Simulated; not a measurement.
# ZnNa4P2, a composed functional: a self-consistent calculation at fixed positions

Program: an electronic-structure code (development build), plane waves with its own PAW datasets. The cell is disordered. It was generated, and needn't be a real material.

## Input

Lengths are in Å, energies in eV and positions fractional. Keys for the starting density, mixing and convergence are left out.

```yaml
crystal:
  lattice:
    - [7.042676, 0.572258, 0.790138]
    - [-0.394472, 6.321549, -0.029118]
    - [-0.327533, -0.652608, 5.838893]
  atoms:
    - { symbol: Zn, position: [0.813764, 0.987576, 0.288958] }
    - { symbol: Na, position: [0.470146, 0.375948, 0.274315] }
    - { symbol: Na, position: [0.192093, 0.094732, 0.684155] }
    - { symbol: P, position: [0.716573, 0.314625, 0.788238] }
    - { symbol: P, position: [0.212924, 0.843912, 0.137057] }
    - { symbol: Na, position: [0.964139, 0.493865, 0.373869] }
    - { symbol: Na, position: [0.634326, 0.815521, 0.779977] }
kpoints:
  mp_grid: { grid: [3, 3, 3], shift: [0.5, 0.5, 0.5] }
magnetization:
  spin_polarized: false
scf:
  occupations: { method: gaussian, width: 0.0903 }
  lower_state_search: "off"
hamiltonian:
  pseudopotentials: { kind: paw }
  xc:
    exchange: { pbe: { weight: 1.0, kappa: 1.121, mu: 0.273 } }
    correlation: pbesol
basis:
  ecutwfc: 420
```

## Result

- Free energy: -10877.5501 eV per cell, -1553.9357 eV per atom (its zero depends on the PAW datasets)
- Energy extrapolated to zero smearing: -10877.5416 eV per cell
- Valence electrons: 58
- k-points at the start of the run: 14
- Spin: not polarised

Electrons near each atom are the smooth valence density's integral over a sphere (radii in Å: Zn 1.40, Na 1.40, P 1.39). The spheres may overlap, only waves up to 11 Å⁻¹ are summed, and the values aren't ionic charges.

| Atom | Electrons |
|---|---|
| Zn 1 | 10.82 |
| Na 2 | 8.13 |
| Na 3 | 8.13 |
| P 4 | 4.02 |
| P 5 | 3.99 |
| Na 6 | 8.15 |
| Na 7 | 8.14 |

Long-wave Fourier components of the smooth valence density, as its integral over the cell times exp(-iG·r), in electrons:

| h k l | d, Å | Re | Im |
|---|---|---|---|
| 1 0 0 | 7.100 | 1.83 | 8.99 |
| 0 1 0 | 6.293 | 7.64 | -2.65 |
| 0 0 1 | 5.841 | -7.48 | -7.88 |
| 1 1 0 | 4.765 | -2.00 | 2.25 |
| 1 -1 0 | 4.655 | 7.63 | 1.23 |
| 1 0 1 | 4.622 | -2.77 | -6.23 |
| 0 1 -1 | 4.544 | 5.04 | -2.03 |
| 1 0 -1 | 4.407 | -10.6 | 4.69 |
| 0 1 1 | 4.059 | -0.40 | 11.7 |
| 1 -1 1 | 3.864 | 0.08 | 3.28 |
| 1 1 -1 | 3.792 | -16.5 | 9.48 |
| 1 1 1 | 3.600 | 26.1 | -9.29 |
| 2 0 0 | 3.550 | -3.91 | -1.61 |
| 1 -1 -1 | 3.452 | -0.64 | -1.61 |

This state isn't known to be the ground state.
